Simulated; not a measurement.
# C2Cs2PtP2ZrH2O6, a composed functional: a self-consistent calculation at fixed positions

Program: an electronic-structure code (development build), plane waves with its own PAW datasets. The cell is a stack of two films. It was generated, and needn't be a real material.

## Input

Lengths are in Å, energies in eV and positions fractional. Keys for the starting density, mixing and convergence are left out.

```yaml
crystal:
  lattice:
    - [5.358998, 0.046889, 0.005556]
    - [0.049362, 5.418925, -0.138543]
    - [0.010933, -0.258992, 10.440323]
  atoms:
    - { symbol: C, position: [0.214402, 0.534819, 0.074335] }
    - { symbol: C, position: [0.453264, 0.531452, 0.072277] }
    - { symbol: Cs, position: [0.104636, 0.528279, 0.383718] }
    - { symbol: Cs, position: [0.567826, 0.030739, 0.229254] }
    - { symbol: Pt, position: [0.826399, 0.534316, 0.078202] }
    - { symbol: P, position: [0.280896, 0.819555, 0.762823] }
    - { symbol: P, position: [0.77768, 0.222085, 0.915532] }
    - { symbol: Zr, position: [0.77811, 0.525089, 0.61582] }
    - { symbol: H, position: [0.276007, 0.081629, 0.763538] }
    - { symbol: H, position: [0.775153, 0.96678, 0.916515] }
    - { symbol: O, position: [0.50993, 0.74282, 0.69485] }
    - { symbol: O, position: [0.042871, 0.730732, 0.695409] }
    - { symbol: O, position: [0.275612, 0.734196, 0.905534] }
    - { symbol: O, position: [0.046059, 0.310567, 0.52959] }
    - { symbol: O, position: [0.511955, 0.301286, 0.526668] }
    - { symbol: O, position: [0.776446, 0.309974, 0.776324] }
kpoints:
  mp_grid: { grid: [4, 4, 2], shift: [0.5, 0.5, 0.0] }
magnetization:
  spin_polarized: false
scf:
  occupations: { method: fermi_dirac }
  lower_state_search: "off"
hamiltonian:
  pseudopotentials: { kind: paw }
  xc: { exchange: pbe, correlation: lda }
basis:
  ecutwfc: 420
```

## Result

- Free energy: -33847.1870 eV per cell, -2115.4492 eV per atom (its zero depends on the PAW datasets)
- Energy extrapolated to zero smearing: -33847.0434 eV per cell
- Valence electrons: 104
- k-points at the start of the run: 16
- Spin: not polarised

Electrons near each atom are the smooth valence density's integral over a sphere (radii in Å: C 1.06, Cs 1.40, Pt 1.40, P 1.39, Zr 1.40, H 0.66, O 0.95). The spheres may overlap, only waves up to 11 Å⁻¹ are summed, and the values aren't ionic charges.

| Atom | Electrons |
|---|---|
| C 1 | 4.16 |
| C 2 | 4.25 |
| Cs 3 | 7.00 |
| Cs 4 | 6.71 |
| Pt 5 | 17.17 |
| P 6 | 8.86 |
| P 7 | 5.80 |
| Zr 8 | 10.53 |
| H 9 | 0.78 |
| H 10 | 0.76 |
| O 11 | 6.07 |
| O 12 | 6.00 |
| O 13 | 5.78 |
| O 14 | 5.74 |
| O 15 | 5.51 |
| O 16 | 5.85 |

Long-wave Fourier components of the smooth valence density, as its integral over the cell times exp(-iG·r), in electrons:

| h k l | d, Å | Re | Im |
|---|---|---|---|
| 0 0 1 | 10.430 | 4.16 | 13.1 |
| 0 1 0 | 5.413 | -34.4 | 6.21 |
| 1 0 0 | 5.358 | 4.90 | 14.4 |
| 0 0 2 | 5.215 | 5.20 | -22.2 |
| 0 1 -1 | 4.907 | 4.07 | 8.87 |
| 1 0 1 | 4.771 | -1.43 | 6.11 |
| 1 0 -1 | 4.761 | -0.62 | 4.45 |
| 0 1 1 | 4.709 | -9.16 | 11.5 |
| 0 1 -2 | 3.854 | -23.1 | -29.4 |
| 1 1 0 | 3.843 | -1.67 | -11.5 |
| 1 -1 0 | 3.774 | -25.0 | -12.0 |
| 1 0 2 | 3.742 | 22.5 | 0.55 |
| 1 0 -2 | 3.732 | -10.8 | 0.97 |
| 0 1 2 | 3.665 | -12.7 | 8.23 |

This state isn't known to be the ground state.
